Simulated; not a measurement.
# Hg2W2O8, PBE: a self-consistent calculation at fixed positions

Program: an electronic-structure code (development build), plane waves with its own PAW datasets. The cell matches entry 2010794 of the Crystallography Open Database, at 0.982 times its volume per atom.

## Input

Lengths are in Å, energies in eV and positions fractional. Keys for the starting density, mixing and convergence are left out.

```yaml
crystal:
  lattice:
    - [0.0, 5.976743, 0.0]
    - [5.646519, -2.988372, 0.0]
    - [2.012669, 0.0, -4.705191]
  atoms:
    - { symbol: Hg, position: [0.5, 0.5, 0.0] }
    - { symbol: Hg, position: [0.0, 0.5, 0.5] }
    - { symbol: W, position: [0.1879, 0.0, 0.75] }
    - { symbol: W, position: [0.8121, 0.0, 0.25] }
    - { symbol: O, position: [0.1884, 0.1932, 0.9721] }
    - { symbol: O, position: [0.9952, 0.8068, 0.5279] }
    - { symbol: O, position: [0.8116, 0.8068, 0.0279] }
    - { symbol: O, position: [0.0048, 0.1932, 0.4721] }
    - { symbol: O, position: [0.4838, 0.232, 0.5255] }
    - { symbol: O, position: [0.2518, 0.768, 0.9745] }
    - { symbol: O, position: [0.5162, 0.768, 0.4745] }
    - { symbol: O, position: [0.7482, 0.232, 0.0255] }
kpoints:
  mp_grid: { grid: [4, 4, 4], shift: [0.0, 0.0, 0.5] }
magnetization:
  spin_polarized: false
scf:
  occupations: { method: gaussian, width: 0.0152 }
  lower_state_search: "off"
hamiltonian:
  pseudopotentials: { kind: paw }
  xc: pbe
basis:
  ecutwfc: 420
```

## Result

- Free energy: -52934.5961 eV per cell, -4411.2163 eV per atom (its zero depends on the PAW datasets)
- Energy extrapolated to zero smearing: -52934.5961 eV per cell
- Valence electrons: 116
- k-points at the start of the run: 20
- Spin: not polarised

Electrons near each atom are the smooth valence density's integral over a sphere (radii in Å: Hg 1.40, W 1.40, O 0.95). The spheres may overlap, only waves up to 11 Å⁻¹ are summed, and the values aren't ionic charges.

| Atom | Electrons |
|---|---|
| Hg 1 | 18.63 |
| Hg 2 | 18.63 |
| W 3 | 13.83 |
| W 4 | 13.83 |
| O 5 | 5.79 |
| O 6 | 5.79 |
| O 7 | 5.79 |
| O 8 | 5.79 |
| O 9 | 5.76 |
| O 10 | 5.76 |
| O 11 | 5.76 |
| O 12 | 5.76 |

Long-wave Fourier components of the smooth valence density, as its integral over the cell times exp(-iG·r), in electrons:

| h k l | d, Å | Re | Im |
|---|---|---|---|
| 0 1 0 | 5.191 | -1.84 | 0.00 |
| 1 0 0 | 5.180 | 12.1 | 0.00 |
| 1 -1 0 | 5.180 | 12.1 | 0.00 |
| 1 -1 -1 | 3.882 | 5.86 | 0.00 |
| 1 0 1 | 3.882 | -5.86 | 0.00 |
| 1 0 -1 | 3.186 | -39.7 | 0.00 |
| 1 -1 1 | 3.186 | 39.7 | 0.00 |
| 1 1 1 | 3.038 | 38.3 | 0.00 |
| 1 -2 -1 | 3.038 | -38.3 | 0.00 |
| 1 1 0 | 2.995 | 8.63 | 0.00 |
| 1 -2 0 | 2.995 | 8.63 | 0.00 |
| 2 -1 0 | 2.988 | -29.4 | 0.00 |
| 0 2 0 | 2.596 | 6.20 | 0.00 |
| 2 0 0 | 2.590 | 15.4 | 0.00 |

This state isn't known to be the ground state.
